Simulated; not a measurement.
# EuRh3B2, PBE: a self-consistent calculation at fixed positions

Program: an electronic-structure code (development build), plane waves with its own PAW datasets. The cell matches entry 1510676 of the Crystallography Open Database, at 0.967 times its volume per atom.

## Input

Lengths are in Å, energies in eV and positions fractional. Keys for the starting density, mixing and convergence are left out.

```yaml
crystal:
  lattice:
    - [5.55328324, 0.0, 0.0]
    - [-2.77664162, 4.80928568, 0.0]
    - [0.0, 0.0, 2.83102741]
  atoms:
    - { symbol: Eu, position: [0.0, 0.0, 0.0] }
    - { symbol: Rh, position: [0.5, 0.0, 0.5] }
    - { symbol: Rh, position: [0.5, 0.5, 0.5] }
    - { symbol: Rh, position: [0.0, 0.5, 0.5] }
    - { symbol: B, position: [0.3333, 0.6667, 0.0] }
    - { symbol: B, position: [0.6666, 0.3333, 0.0] }
kpoints:
  mp_grid: { grid: [4, 4, 6], shift: [0.0, 0.0, 0.0] }
magnetization:
  spin_polarized: true
scf:
  occupations: { method: fermi_dirac, width: 0.0118 }
hamiltonian:
  pseudopotentials: { kind: paw }
  xc: pbe
basis:
  ecutwfc: 420
```

## Result

- Free energy: -28290.3701 eV per cell, -4715.0617 eV per atom (its zero depends on the PAW datasets)
- Energy extrapolated to zero smearing: -28290.3688 eV per cell
- Valence electrons: 74
- k-points at the start of the run: 28
- Spin: collinear
- Total spin moment of the cell: about 6.8 μB

Electrons near each atom are the smooth valence density's integral over a sphere (radii in Å: Eu 1.40, Rh 1.40, B 1.15). The spheres may overlap, only waves up to 11 Å⁻¹ are summed, and the values aren't ionic charges. The spin moments are the program's own, from other spheres that don't overlap.

| Atom | Electrons | Spin moment, μB |
|---|---|---|
| Eu 1 | 15.05 | 6.64 |
| Rh 2 | 16.77 | -0.03 |
| Rh 3 | 16.77 | -0.03 |
| Rh 4 | 16.77 | -0.03 |
| B 5 | 3.26 | -0.01 |
| B 6 | 3.26 | -0.01 |

Long-wave Fourier components of the smooth valence density, as its integral over the cell times exp(-iG·r), in electrons:

| h k l | d, Å | Re | Im |
|---|---|---|---|
| 0 1 0 | 4.809 | -2.99 | 0.00 |
| 1 0 0 | 4.809 | -2.99 | 0.00 |
| 1 -1 0 | 4.809 | -2.99 | 0.00 |
| 0 0 1 | 2.831 | -18.8 | 0.00 |
| 1 1 0 | 2.777 | 1.28 | 0.00 |
| 1 -2 0 | 2.777 | 1.28 | 0.00 |
| 2 -1 0 | 2.777 | 1.28 | 0.00 |
| 0 1 1 | 2.440 | 15.6 | 0.00 |
| 0 1 -1 | 2.440 | 15.6 | 0.00 |
| 1 0 1 | 2.440 | 15.6 | 0.00 |
| 1 0 -1 | 2.440 | 15.6 | 0.00 |
| 1 -1 1 | 2.440 | 15.6 | 0.00 |
| 1 -1 -1 | 2.440 | 15.6 | 0.00 |
| 0 2 0 | 2.405 | 32.4 | 0.00 |

This state isn't known to be the ground state.
